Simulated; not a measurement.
# Fe2F4, PBE: a self-consistent calculation at fixed positions

Program: an electronic-structure code (development build), plane waves with its own PAW datasets. The cell is strained, with displaced atoms. It was generated, and needn't be a real material.

## Input

Lengths are in Å, energies in eV and positions fractional. Keys for the starting density, mixing and convergence are left out.

```yaml
crystal:
  lattice:
    - [4.576481, -0.087871, -0.022829]
    - [-0.087871, 4.718269, 0.117857]
    - [-0.016095, 0.083091, 3.332749]
  atoms:
    - { symbol: Fe, position: [0.968774, 0.00776, 0.936048] }
    - { symbol: Fe, position: [0.480109, 0.446368, 0.449416] }
    - { symbol: F, position: [0.3127, 0.324376, 0.991736] }
    - { symbol: F, position: [0.189805, 0.806646, 0.504769] }
    - { symbol: F, position: [0.705796, 0.646581, 0.953642] }
    - { symbol: F, position: [0.728218, 0.208382, 0.512241] }
kpoints:
  mp_grid: { grid: [4, 4, 5], shift: [0.5, 0.0, 0.0] }
magnetization:
  spin_polarized: false
scf:
  occupations: { method: fermi_dirac }
  lower_state_search: "off"
hamiltonian:
  pseudopotentials: { kind: paw }
  xc: pbe
basis:
  ecutwfc: 420
```

## Result

- Free energy: -12189.7757 eV per cell, -2031.6293 eV per atom (its zero depends on the PAW datasets)
- Energy extrapolated to zero smearing: -12189.6041 eV per cell
- Valence electrons: 60
- k-points at the start of the run: 40
- Spin: not polarised

Electrons near each atom are the smooth valence density's integral over a sphere (radii in Å: Fe 1.40, F 0.96). The spheres may overlap, only waves up to 11 Å⁻¹ are summed, and the values aren't ionic charges.

| Atom | Electrons |
|---|---|
| Fe 1 | 15.31 |
| Fe 2 | 16.82 |
| F 3 | 6.75 |
| F 4 | 6.66 |
| F 5 | 6.68 |
| F 6 | 6.84 |

Long-wave Fourier components of the smooth valence density, as the integral over the cell of the density times exp(-iG·r), in electrons:

| h k l | d, Å | Re | Im |
|---|---|---|---|
| 0 1 0 | 4.711 | -2.08 | -5.83 |
| 1 0 0 | 4.574 | -2.80 | 1.55 |
| 1 -1 0 | 3.345 | 24.4 | -4.46 |
| 0 0 1 | 3.329 | -0.62 | 3.52 |
| 1 1 0 | 3.222 | 25.8 | 8.99 |
| 0 1 1 | 2.785 | 9.58 | 9.03 |
| 1 0 -1 | 2.703 | 17.9 | -4.04 |
| 1 0 1 | 2.681 | 12.6 | 9.81 |
| 0 1 -1 | 2.658 | 12.5 | -4.09 |
| 1 -1 -1 | 2.410 | 17.8 | 3.79 |
| 0 2 0 | 2.356 | 5.82 | 5.12 |
| 1 1 1 | 2.349 | -12.4 | -4.12 |
| 1 -1 1 | 2.312 | 15.1 | 7.04 |
| 2 0 0 | 2.287 | 3.44 | 2.52 |

This state isn't known to be the ground state. Spin polarisation was switched off, and a magnetic state may lie much lower.
